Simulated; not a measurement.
# Sr2S2O6, PBE: a self-consistent calculation at fixed positions

Program: an electronic-structure code (development build), plane waves with its own PAW datasets. The cell is a known structure type with other elements put in, at an estimated volume. It was generated, and needn't be a real material.

## Input

Lengths are in Å, energies in eV and positions fractional. Keys for the starting density, mixing and convergence are left out.

```yaml
crystal:
  lattice:
    - [6.422347, 0.0, 0.0]
    - [0.0, 5.351696, 0.0]
    - [-1.303628, 0.0, 4.155044]
  atoms:
    - { symbol: Sr, position: [0.7016, 0.25, 0.3473] }
    - { symbol: Sr, position: [0.2984, 0.75, 0.6527] }
    - { symbol: S, position: [0.1566, 0.25, 0.0639] }
    - { symbol: S, position: [0.8434, 0.75, 0.9361] }
    - { symbol: O, position: [0.1081, 0.25, 0.6735] }
    - { symbol: O, position: [0.8919, 0.75, 0.3265] }
    - { symbol: O, position: [0.3287, 0.4855, 0.1743] }
    - { symbol: O, position: [0.6713, 0.9855, 0.8257] }
    - { symbol: O, position: [0.6713, 0.5145, 0.8257] }
    - { symbol: O, position: [0.3287, 0.0145, 0.1743] }
kpoints:
  mp_grid: { grid: [3, 4, 4], shift: [0.0, 0.0, 0.0] }
magnetization:
  spin_polarized: false
scf:
  occupations: { method: gaussian, width: 0.0172 }
  lower_state_search: "off"
hamiltonian:
  pseudopotentials: { kind: paw }
  xc: pbe
basis:
  ecutwfc: 420
```

## Result

- Free energy: -12302.9884 eV per cell, -1230.2988 eV per atom (its zero depends on the PAW datasets)
- Energy extrapolated to zero smearing: -12302.9884 eV per cell
- Valence electrons: 68
- k-points at the start of the run: 21
- Spin: not polarised

Electrons near each atom are the smooth valence density's integral over a sphere (radii in Å: Sr 1.40, S 1.32, O 0.95). The spheres may overlap, only waves up to 11 Å⁻¹ are summed, and the values aren't ionic charges.

| Atom | Electrons |
|---|---|
| Sr 1 | 8.04 |
| Sr 2 | 8.04 |
| S 3 | 6.89 |
| S 4 | 6.89 |
| O 5 | 5.74 |
| O 6 | 5.74 |
| O 7 | 5.76 |
| O 8 | 5.76 |
| O 9 | 5.76 |
| O 10 | 5.76 |

Long-wave Fourier components of the smooth valence density, as its integral over the cell times exp(-iG·r), in electrons:

| h k l | d, Å | Re | Im |
|---|---|---|---|
| 1 0 0 | 6.128 | -1.45 | 0.00 |
| 0 0 1 | 4.155 | 4.00 | 0.00 |
| 1 0 -1 | 4.048 | 0.51 | 0.00 |
| 1 1 0 | 4.031 | -1.97 | 0.00 |
| 1 -1 0 | 4.031 | 1.97 | 0.00 |
| 0 1 1 | 3.282 | -3.77 | 0.00 |
| 0 1 -1 | 3.282 | 3.77 | 0.00 |
| 1 1 -1 | 3.228 | -15.9 | 0.00 |
| 1 -1 -1 | 3.228 | 15.9 | 0.00 |
| 2 0 0 | 3.064 | -17.6 | 0.00 |
| 1 0 1 | 3.042 | -6.42 | 0.00 |
| 2 0 -1 | 2.918 | -17.2 | 0.00 |
| 0 2 0 | 2.676 | -3.80 | 0.00 |
| 2 1 0 | 2.659 | -14.7 | 0.00 |

This state isn't known to be the ground state.
